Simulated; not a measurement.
# PtMn, HSE06: a self-consistent calculation at fixed positions

Program: an electronic-structure code (development build), plane waves with its own PAW datasets. The cell is a known structure type with other elements put in, then strained and with its atoms displaced. It was generated, and needn't be a real material.

## Input

Lengths are in Å, energies in eV and positions fractional. Keys for the starting density, mixing and convergence are left out.

```yaml
crystal:
  lattice:
    - [2.778172, 0.014929, 0.001775]
    - [0.014929, 2.831253, -0.003538]
    - [0.001775, -0.003538, 2.798441]
  atoms:
    - { symbol: Pt, position: [0.499354, 0.492178, 0.433561], spin: 0.0 }
    - { symbol: Mn, position: [0.004246, 0.984445, 0.992624], spin: 4.5 }
kpoints:
  mp_grid: { grid: [6, 6, 6], shift: [0, 0, 0] }
magnetization:
  spin_polarized: true
scf:
  occupations: { method: gaussian, width: 0.0623 }
hamiltonian:
  pseudopotentials: { kind: paw }
  xc: hse06
basis:
  ecutwfc: 420
```

## Result

- Free energy: -16421.9484 eV per cell, -8210.9742 eV per atom (its zero depends on the PAW datasets)
- Energy extrapolated to zero smearing: -16421.9483 eV per cell
- Valence electrons: 33
- k-points at the start of the run: 112
- Spin: collinear
- Total spin moment of the cell: about 4.6 μB

Electrons near each atom are the smooth valence density's integral over a sphere (radii in Å: Pt 1.40, Mn 1.40). The spheres may overlap, only waves up to 11 Å⁻¹ are summed, and the values aren't ionic charges. The spin moments are the program's own, from other spheres that don't overlap.

| Atom | Electrons | Spin moment, μB |
|---|---|---|
| Pt 1 | 17.94 | 0.59 |
| Mn 2 | 15.71 | 3.77 |

Long-wave Fourier components of the smooth valence density, as its integral over the cell times exp(-iG·r), in electrons:

| h k l | d, Å | Re | Im |
|---|---|---|---|
| 0 1 0 | 2.831 | -0.27 | 0.48 |
| 0 0 1 | 2.798 | 0.66 | -3.69 |
| 1 0 0 | 2.778 | -0.19 | -0.31 |
| 1 1 0 | 1.994 | 13.8 | 0.87 |
| 0 1 -1 | 1.993 | 13.4 | -1.89 |
| 0 1 1 | 1.988 | 13.0 | 3.90 |
| 1 0 1 | 1.973 | 13.1 | 2.70 |
| 1 -1 0 | 1.972 | 13.5 | -1.20 |
| 1 0 -1 | 1.970 | 13.1 | -3.04 |
| 1 1 -1 | 1.624 | 2.07 | 1.60 |
| 1 1 1 | 1.623 | 2.21 | -1.16 |
| 1 -1 1 | 1.614 | 2.07 | -1.91 |
| 1 -1 -1 | 1.610 | 2.16 | 0.79 |
| 0 2 0 | 1.416 | 7.38 | 1.19 |

This state isn't known to be the ground state.
